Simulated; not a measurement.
# K4Ge2As4, a composed functional: a self-consistent calculation at fixed positions

Program: an electronic-structure code (development build), plane waves with its own PAW datasets. The cell is strained, with displaced atoms. It was generated, and needn't be a real material.

## Input

Lengths are in Å, energies in eV and positions fractional. Keys for the starting density, mixing and convergence are left out.

```yaml
crystal:
  lattice:
    - [0.041059, 0.005959, 6.453301]
    - [6.571674, -3.48082, 3.265126]
    - [6.498674, 3.420412, -3.181779]
  atoms:
    - { symbol: K, position: [0.309161, 0.023448, 0.722499] }
    - { symbol: K, position: [0.671463, 0.979525, 0.281027] }
    - { symbol: K, position: [0.209349, 0.696755, 0.042577] }
    - { symbol: K, position: [0.826942, 0.306276, 0.97237] }
    - { symbol: Ge, position: [0.220009, 0.50284, 0.498972] }
    - { symbol: Ge, position: [0.771159, 0.48835, 0.475159] }
    - { symbol: As, position: [0.326978, 0.771187, 0.458896] }
    - { symbol: As, position: [0.683903, 0.239277, 0.572009] }
    - { symbol: As, position: [0.165859, 0.445735, 0.72896] }
    - { symbol: As, position: [0.827409, 0.597999, 0.215857] }
kpoints:
  mp_grid: { grid: [4, 3, 3], shift: [0.0, 0.5, 0.5] }
magnetization:
  spin_polarized: false
scf:
  occupations: { method: cold, width: 0.0833 }
  lower_state_search: "off"
hamiltonian:
  pseudopotentials: { kind: paw }
  xc:
    exchange: { pbe: { weight: 1.0, kappa: 0.553, mu: 0.2358 } }
    correlation: { pbe: { weight: 1.0, beta: 0.0675 } }
basis:
  ecutwfc: 420
```

## Result

- Free energy: -34179.3277 eV per cell, -3417.9328 eV per atom (its zero depends on the PAW datasets)
- Energy extrapolated to zero smearing: -34179.3277 eV per cell
- Valence electrons: 124
- k-points at the start of the run: 19
- Spin: not polarised

Electrons near each atom are the smooth valence density's integral over a sphere (radii in Å: K 1.40, Ge 1.40, As 1.40). The spheres may overlap, only waves up to 11 Å⁻¹ are summed, and the values aren't ionic charges.

| Atom | Electrons |
|---|---|
| K 1 | 7.89 |
| K 2 | 7.86 |
| K 3 | 7.85 |
| K 4 | 7.84 |
| Ge 5 | 13.84 |
| Ge 6 | 13.37 |
| As 7 | 14.00 |
| As 8 | 14.18 |
| As 9 | 14.70 |
| As 10 | 14.45 |

Long-wave Fourier components of the smooth valence density, as its integral over the cell times exp(-iG·r), in electrons:

| h k l | d, Å | Re | Im |
|---|---|---|---|
| 0 1 1 | 6.535 | 40.9 | 2.30 |
| 0 1 0 | 6.130 | -36.3 | 2.44 |
| 0 0 1 | 6.083 | -37.3 | -0.05 |
| 1 1 0 | 5.816 | 0.98 | -0.94 |
| 1 0 -1 | 5.757 | -12.8 | 3.60 |
| 1 0 0 | 4.720 | 4.26 | -0.11 |
| 1 1 -1 | 4.711 | -0.55 | -5.56 |
| 1 2 0 | 3.850 | 19.8 | -6.04 |
| 1 1 1 | 3.832 | -13.6 | 1.66 |
| 1 -1 -1 | 3.821 | 24.4 | 0.62 |
| 1 0 -2 | 3.793 | -9.33 | 0.51 |
| 0 2 1 | 3.700 | -25.9 | -4.02 |
| 0 1 2 | 3.669 | -22.8 | 3.56 |
| 1 2 1 | 3.632 | -1.43 | 2.93 |

This state isn't known to be the ground state.
